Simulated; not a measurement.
# Au4Pb2P4, PBE: a self-consistent calculation at fixed positions

Program: an electronic-structure code (development build), plane waves with its own PAW datasets. The cell is disordered. It was generated, and needn't be a real material.

## Input

Lengths are in Å, energies in eV and positions fractional. Keys for the starting density, mixing and convergence are left out.

```yaml
crystal:
  lattice:
    - [6.142577, -0.058716, 0.070594]
    - [1.367622, 6.275376, -1.234851]
    - [1.473179, -0.502005, 6.024206]
  atoms:
    - { symbol: Au, position: [0.430076, 0.566387, 0.941414] }
    - { symbol: Au, position: [0.1268, 0.014519, 0.04507] }
    - { symbol: Au, position: [0.220842, 0.25417, 0.692454] }
    - { symbol: Au, position: [0.511912, 0.933329, 0.255632] }
    - { symbol: Pb, position: [0.743442, 0.248893, 0.4895] }
    - { symbol: Pb, position: [0.627235, 0.91165, 0.746043] }
    - { symbol: P, position: [0.235131, 0.378624, 0.287858] }
    - { symbol: P, position: [0.106825, 0.808688, 0.444961] }
    - { symbol: P, position: [0.94647, 0.669045, 0.915852] }
    - { symbol: P, position: [0.826428, 0.597325, 0.311777] }
kpoints:
  mp_grid: { grid: [3, 3, 3], shift: [0.5, 0.5, 0.0] }
magnetization:
  spin_polarized: false
scf:
  occupations: { method: fermi_dirac }
  lower_state_search: "off"
hamiltonian:
  pseudopotentials: { kind: paw }
  xc: pbe
basis:
  ecutwfc: 420
```

## Result

- Free energy: -79429.0679 eV per cell, -7942.9068 eV per atom (its zero depends on the PAW datasets)
- Energy extrapolated to zero smearing: -79428.9864 eV per cell
- Valence electrons: 124
- k-points at the start of the run: 14
- Spin: not polarised

Electrons near each atom are the smooth valence density's integral over a sphere (radii in Å: Au 1.40, Pb 1.40, P 1.39). The spheres may overlap, only waves up to 11 Å⁻¹ are summed, and the values aren't ionic charges.

| Atom | Electrons |
|---|---|
| Au 1 | 17.70 |
| Au 2 | 17.72 |
| Au 3 | 17.70 |
| Au 4 | 17.76 |
| Pb 5 | 11.95 |
| Pb 6 | 12.01 |
| P 7 | 4.12 |
| P 8 | 4.11 |
| P 9 | 4.14 |
| P 10 | 4.30 |

Long-wave Fourier components of the smooth valence density, as its integral over the cell times exp(-iG·r), in electrons:

| h k l | d, Å | Re | Im |
|---|---|---|---|
| 0 1 0 | 6.166 | 19.8 | -3.65 |
| 0 0 1 | 5.796 | 10.5 | 4.52 |
| 1 0 0 | 5.739 | -16.7 | -15.7 |
| 0 1 -1 | 4.954 | -11.1 | 31.3 |
| 1 1 0 | 4.895 | -9.45 | -11.8 |
| 1 0 1 | 4.885 | 3.22 | -18.1 |
| 1 -1 1 | 3.840 | 12.0 | 22.8 |
| 1 1 1 | 3.818 | 7.57 | -13.8 |
| 0 1 1 | 3.743 | 10.2 | 6.21 |
| 1 -1 0 | 3.737 | 10.6 | 14.0 |
| 1 1 -1 | 3.666 | 22.8 | -4.86 |
| 1 0 -1 | 3.573 | -8.28 | -18.7 |
| 0 2 -1 | 3.096 | 25.1 | 3.22 |
| 0 2 0 | 3.083 | 10.1 | 5.01 |

This state isn't known to be the ground state.
